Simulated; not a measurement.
# Si12, PBEsol: a self-consistent calculation at fixed positions

Program: an electronic-structure code (development build), plane waves with its own PAW datasets. The cell is a known structure type with other elements put in, then strained and with its atoms displaced. It was generated, and needn't be a real material.

## Input

Lengths are in Å, energies in eV and positions fractional. Keys for the starting density, mixing and convergence are left out.

```yaml
crystal:
  lattice:
    - [6.811018, -0.136986, -0.086868]
    - [-3.524142, 5.883231, 0.104563]
    - [0.005017, -3.816299, 5.441771]
  atoms:
    - { symbol: Si, position: [0.012227, 0.656239, 0.670198] }
    - { symbol: Si, position: [0.022727, 0.027261, 0.678557] }
    - { symbol: Si, position: [0.643647, 0.656114, 0.659205] }
    - { symbol: Si, position: [0.00544, 0.347298, 0.33496] }
    - { symbol: Si, position: [0.347912, 0.344052, 0.327789] }
    - { symbol: Si, position: [0.997201, 0.991297, 0.33189] }
    - { symbol: Si, position: [0.227433, 0.855905, 0.080682] }
    - { symbol: Si, position: [0.226356, 0.448447, 0.071999] }
    - { symbol: Si, position: [0.637192, 0.850523, 0.079693] }
    - { symbol: Si, position: [0.778941, 0.144029, 0.916029] }
    - { symbol: Si, position: [0.364457, 0.143022, 0.92136] }
    - { symbol: Si, position: [0.786167, 0.570556, 0.942857] }
kpoints:
  mp_grid: { grid: [4, 4, 4], shift: [0.0, 0.5, 0.5] }
magnetization:
  spin_polarized: false
scf:
  occupations: { method: fermi_dirac }
  lower_state_search: "off"
hamiltonian:
  pseudopotentials: { kind: paw }
  xc: pbesol
basis:
  ecutwfc: 420
```

## Result

- Free energy: -7449.3415 eV per cell, -620.7785 eV per atom (its zero depends on the PAW datasets)
- Energy extrapolated to zero smearing: -7449.2285 eV per cell
- Valence electrons: 48
- k-points at the start of the run: 32
- Spin: not polarised

Electrons near each atom are the smooth valence density's integral over a sphere (radii in Å: Si 1.40). The spheres may overlap, only waves up to 11 Å⁻¹ are summed, and the values aren't ionic charges.

| Atom | Electrons |
|---|---|
| Si 1 | 3.72 |
| Si 2 | 3.83 |
| Si 3 | 3.75 |
| Si 4 | 3.80 |
| Si 5 | 3.94 |
| Si 6 | 3.89 |
| Si 7 | 3.52 |
| Si 8 | 3.59 |
| Si 9 | 3.54 |
| Si 10 | 3.46 |
| Si 11 | 3.60 |
| Si 12 | 3.56 |

Long-wave Fourier components of the smooth valence density, as its integral over the cell times exp(-iG·r), in electrons:

| h k l | d, Å | Re | Im |
|---|---|---|---|
| 1 -1 0 | 5.679 | 6.33 | 0.35 |
| 0 0 1 | 5.480 | 6.53 | -0.19 |
| 0 1 -1 | 5.443 | 5.56 | -0.06 |
| 1 0 0 | 5.427 | 5.85 | -0.79 |
| 0 1 0 | 4.792 | 0.82 | 0.08 |
| 1 -1 1 | 4.760 | 1.01 | -0.53 |
| 1 0 -1 | 4.750 | 0.96 | 0.05 |
| 1 -1 -1 | 3.441 | -5.95 | 0.02 |
| 1 -2 1 | 3.426 | -2.62 | 0.07 |
| 2 -1 0 | 3.402 | -2.73 | -0.01 |
| 1 0 1 | 3.330 | -5.45 | 0.18 |
| 0 1 -2 | 3.323 | -6.60 | 0.04 |
| 1 1 -1 | 3.310 | -2.60 | 0.01 |
| 1 -2 0 | 2.947 | -1.10 | -0.03 |

This state isn't known to be the ground state.
